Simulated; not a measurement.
# K2NiO2, PBE0: a self-consistent calculation at fixed positions

Program: an electronic-structure code (development build), plane waves with its own PAW datasets. The cell matches entry 1530497 of the Crystallography Open Database, at 0.991 times its volume per atom.

## Input

Lengths are in Å, energies in eV and positions fractional. Keys for the starting density, mixing and convergence are left out.

```yaml
crystal:
  lattice:
    - [0.0, 3.941145, 0.0]
    - [3.941145, 0.0, 0.0]
    - [1.970572, 1.970572, -6.400272]
  atoms:
    - { symbol: K, position: [0.6574, 0.6574, 0.6852], spin: 0.0 }
    - { symbol: K, position: [0.3426, 0.3426, 0.3148], spin: 0.0 }
    - { symbol: Ni, position: [0.0, 0.0, 0.0], spin: 2.0 }
    - { symbol: O, position: [0.8686, 0.8686, 0.2628], spin: 0.0 }
    - { symbol: O, position: [0.1314, 0.1314, 0.7372], spin: 0.0 }
kpoints:
  mp_grid: { grid: [5, 5, 3], shift: [0, 0, 0] }
magnetization:
  spin_polarized: true
scf:
  occupations: { method: fermi_dirac, width: 0.1079 }
hamiltonian:
  pseudopotentials: { kind: paw }
  xc: pbe0
basis:
  ecutwfc: 420
```

## Result

- Free energy: -10051.7266 eV per cell, -2010.3453 eV per atom (its zero depends on the PAW datasets)
- Energy extrapolated to zero smearing: -10051.7266 eV per cell
- Valence electrons: 48
- k-points at the start of the run: 24
- Spin: collinear
- Total spin moment of the cell: about 2.0 μB

Electrons near each atom are the smooth valence density's integral over a sphere (radii in Å: K 1.40, Ni 1.38, O 0.95). The spheres may overlap, only waves up to 11 Å⁻¹ are summed, and the values aren't ionic charges. The spin moments are the program's own, from other spheres that don't overlap.

| Atom | Electrons | Spin moment, μB |
|---|---|---|
| K 1 | 7.85 | 0.00 |
| K 2 | 7.85 | 0.00 |
| Ni 3 | 18.67 | 1.41 |
| O 4 | 5.70 | 0.25 |
| O 5 | 5.70 | 0.25 |

Long-wave Fourier components of the smooth valence density, as its integral over the cell times exp(-iG·r), in electrons:

| h k l | d, Å | Re | Im |
|---|---|---|---|
| 0 0 1 | 6.400 | 9.69 | 0.00 |
| 0 1 0 | 3.767 | 15.1 | 0.00 |
| 0 1 1 | 3.767 | 15.1 | 0.00 |
| 1 0 0 | 3.767 | 15.1 | 0.00 |
| 1 0 1 | 3.767 | 15.1 | 0.00 |
| 0 0 2 | 3.200 | -3.00 | 0.00 |
| 0 1 2 | 2.895 | 15.9 | 0.00 |
| 0 1 -1 | 2.895 | 15.9 | 0.00 |
| 1 0 2 | 2.895 | 15.9 | 0.00 |
| 1 0 -1 | 2.895 | 15.9 | 0.00 |
| 1 1 1 | 2.787 | 31.0 | 0.00 |
| 1 -1 0 | 2.787 | 31.0 | 0.00 |
| 1 1 0 | 2.555 | 8.20 | 0.00 |
| 1 1 2 | 2.555 | 8.20 | 0.00 |

This state isn't known to be the ground state.
